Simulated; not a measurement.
# GdS2RbSe, a composed functional: a self-consistent calculation at fixed positions

Program: an electronic-structure code (development build), plane waves with its own PAW datasets. The cell is a crystal's, with a point defect. It was generated, and needn't be a real material.

## Input

Lengths are in Å, energies in eV and positions fractional. Keys for the starting density, mixing and convergence are left out.

```yaml
crystal:
  lattice:
    - [2.211949, 3.852934, 0.000288]
    - [-2.235325, 3.866431, -0.014197]
    - [-2.200631, 1.278391, 8.302185]
  atoms:
    - { symbol: Gd, position: [0.470746, 0.093262, 0.528511], spin: 7.0 }
    - { symbol: S, position: [0.249007, 0.458673, 0.699543] }
    - { symbol: S, position: [0.821812, 0.424824, 0.326197] }
    - { symbol: Rb, position: [0.032404, 0.999636, 0.023219] }
    - { symbol: Se, position: [0.06981, 0.776538, 0.334077] }
kpoints:
  mp_grid: { grid: [3, 3, 1], shift: [0, 0, 0] }
magnetization:
  spin_polarized: true
scf:
  occupations: { method: fermi_dirac, width: 0.0209 }
hamiltonian:
  pseudopotentials: { kind: paw }
  xc: { exchange: pbe, correlation: pbe, exx: { coeff: 0.44 } }
basis:
  ecutwfc: 420
```

## Result

The hybrid ran on the mesh above. Its free energy and density were then corrected to a 5×5×2 mesh, by adding the change that a PBE run showed between the two meshes.

- Free energy: -19887.6503 eV per cell, -3977.5301 eV per atom (its zero depends on the PAW datasets)
- Valence electrons: 55
- k-points at the start of the run: 5
- Spin: collinear
- Total spin moment of the cell: about 6.8 μB

Electrons near each atom are the smooth valence density's integral over a sphere (radii in Å: Gd 1.40, S 1.32, Rb 1.40, Se 1.40). The spheres may overlap, only waves up to 11 Å⁻¹ are summed, and the values aren't ionic charges. The spin moments are the program's own, from other spheres that don't overlap.

| Atom | Electrons | Spin moment, μB |
|---|---|---|
| Gd 1 | 15.76 | 6.93 |
| S 2 | 5.48 | -0.04 |
| S 3 | 5.41 | -0.02 |
| Rb 4 | 7.57 | 0.00 |
| Se 5 | 15.35 | -0.02 |

Long-wave Fourier components of the smooth valence density, as its integral over the cell times exp(-iG·r), in electrons:

| h k l | d, Å | Re | Im |
|---|---|---|---|
| 0 0 1 | 8.312 | -20.2 | -10.8 |
| 0 0 2 | 4.156 | 5.57 | 5.91 |
| 1 1 0 | 3.816 | 0.15 | 14.1 |
| 0 1 1 | 3.814 | 8.32 | 0.28 |
| 1 0 0 | 3.801 | 6.13 | -9.17 |
| 0 1 0 | 3.698 | 10.6 | 2.77 |
| 1 1 1 | 3.683 | 14.0 | -20.1 |
| 1 0 -1 | 3.669 | 8.39 | 17.2 |
| 1 1 -1 | 3.287 | 9.88 | -0.60 |
| 1 0 1 | 3.277 | 10.8 | -9.53 |
| 0 1 2 | 3.273 | 4.77 | -13.1 |
| 0 1 -1 | 3.065 | -13.4 | 2.20 |
| 1 1 2 | 3.047 | -10.6 | 6.11 |
| 1 0 -2 | 3.039 | -10.8 | -11.5 |

This state isn't known to be the ground state.
